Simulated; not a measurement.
# PdSnTm, a composed functional: a self-consistent calculation at fixed positions

Program: an electronic-structure code (development build), plane waves with its own PAW datasets. The cell is a crystal's, with a point defect. It was generated, and needn't be a real material.

## Input

Lengths are in Å, energies in eV and positions fractional. Keys for the starting density, mixing and convergence are left out.

```yaml
crystal:
  lattice:
    - [0.008506, 3.255871, 3.246207]
    - [3.2534, 0.015992, 3.238721]
    - [3.272164, 3.267149, -0.002772]
  atoms:
    - { symbol: Pd, position: [0.189043, 0.324897, 0.26954] }
    - { symbol: Sn, position: [0.060391, 0.973164, 0.981469] }
    - { symbol: Tm, position: [0.508025, 0.39156, 0.52865] }
kpoints:
  mp_grid: { grid: [5, 5, 5], shift: [0.0, 0.5, 0.0] }
magnetization:
  spin_polarized: false
scf:
  occupations: { method: methfessel_paxton, width: 0.024 }
  lower_state_search: "off"
hamiltonian:
  pseudopotentials: { kind: paw }
  xc: { exchange: rpbe, correlation: pbe }
basis:
  ecutwfc: 420
```

## Result

- Free energy: -25937.1693 eV per cell, -8645.7231 eV per atom (its zero depends on the PAW datasets)
- Energy extrapolated to zero smearing: -25937.1694 eV per cell
- Valence electrons: 55
- k-points at the start of the run: 63
- Spin: not polarised

Electrons near each atom are the smooth valence density's integral over a sphere (radii in Å: Pd 1.40, Sn 1.40, Tm 1.40). The spheres may overlap, only waves up to 11 Å⁻¹ are summed, and the values aren't ionic charges.

| Atom | Electrons |
|---|---|
| Pd 1 | 17.62 |
| Sn 2 | 12.45 |
| Tm 3 | 21.02 |

Long-wave Fourier components of the smooth valence density, as its integral over the cell times exp(-iG·r), in electrons:

| h k l | d, Å | Re | Im |
|---|---|---|---|
| 0 0 1 | 3.768 | -9.44 | -9.15 |
| 1 1 1 | 3.763 | -3.38 | 4.62 |
| 1 0 0 | 3.750 | -3.56 | -15.3 |
| 0 1 0 | 3.739 | -10.4 | -21.6 |
| 0 1 1 | 3.258 | 12.6 | 17.3 |
| 1 0 1 | 3.253 | 12.5 | -9.23 |
| 1 1 0 | 3.244 | 9.43 | 8.97 |
| 1 1 2 | 2.312 | 27.4 | 0.73 |
| 1 0 -1 | 2.303 | 26.3 | 3.07 |
| 2 1 1 | 2.299 | 26.4 | 3.81 |
| 0 1 -1 | 2.295 | 23.1 | 7.32 |
| 1 2 1 | 2.295 | 18.6 | 6.79 |
| 1 -1 0 | 2.293 | 20.9 | -5.36 |
| 0 1 2 | 1.970 | -1.45 | 3.72 |

This state isn't known to be the ground state.
